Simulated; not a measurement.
# Li6, PBE: a self-consistent calculation at fixed positions

Program: an electronic-structure code (development build), plane waves with its own PAW datasets. The cell is a slab in vacuum. It was generated, and needn't be a real material.

## Input

Lengths are in Å, energies in eV and positions fractional. Keys for the starting density, mixing and convergence are left out.

```yaml
crystal:
  lattice:
    - [7.88165, 0.0, 0.0]
    - [-0.486656, 3.114144, 0.0]
    - [0.0, 0.0, 14.977366]
  atoms:
    - { symbol: Li, position: [0.97998, 0.412664, 0.173145] }
    - { symbol: Li, position: [0.945305, 0.96582, 0.346512] }
    - { symbol: Li, position: [0.659616, 0.272265, 0.025596] }
    - { symbol: Li, position: [0.629136, 0.818789, 0.188689] }
    - { symbol: Li, position: [0.283773, 0.121981, 0.120164] }
    - { symbol: Li, position: [0.279633, 0.607951, 0.31106] }
kpoints:
  mp_grid: { grid: [3, 6, 1], shift: [0.0, 0.0, 0.0] }
magnetization:
  spin_polarized: false
scf:
  occupations: { method: fermi_dirac, width: 0.015 }
  lower_state_search: "off"
hamiltonian:
  pseudopotentials: { kind: paw }
  xc: pbe
basis:
  ecutwfc: 420
```

## Result

- Free energy: -1226.2806 eV per cell, -204.3801 eV per atom (its zero depends on the PAW datasets)
- Energy extrapolated to zero smearing: -1226.2791 eV per cell
- Valence electrons: 18
- k-points at the start of the run: 10
- Spin: not polarised

Electrons near each atom are the smooth valence density's integral over a sphere (radii in Å: Li 1.40). The spheres may overlap, only waves up to 11 Å⁻¹ are summed, and the values aren't ionic charges.

| Atom | Electrons |
|---|---|
| Li 1 | 2.45 |
| Li 2 | 2.37 |
| Li 3 | 2.36 |
| Li 4 | 2.43 |
| Li 5 | 2.39 |
| Li 6 | 2.37 |

Long-wave Fourier components of the smooth valence density, as its integral over the cell times exp(-iG·r), in electrons:

| h k l | d, Å | Re | Im |
|---|---|---|---|
| 0 0 1 | 14.977 | 4.70 | -12.9 |
| 1 0 0 | 7.787 | 0.86 | 0.12 |
| 0 0 2 | 7.489 | -3.72 | -3.35 |
| 1 0 1 | 6.909 | -3.41 | 0.03 |
| 1 0 -1 | 6.909 | -1.49 | 3.23 |
| 1 0 2 | 5.398 | -1.21 | 3.71 |
| 1 0 -2 | 5.398 | -2.71 | -0.23 |
| 0 0 3 | 4.992 | 0.42 | -1.20 |
| 1 0 3 | 4.203 | -0.06 | 0.09 |
| 1 0 -3 | 4.203 | 0.41 | -0.01 |
| 2 0 0 | 3.894 | -1.06 | -0.66 |
| 2 0 1 | 3.768 | -0.96 | -2.36 |
| 2 0 -1 | 3.768 | -1.85 | -2.79 |
| 0 0 4 | 3.744 | -2.45 | -1.06 |

This state isn't known to be the ground state.
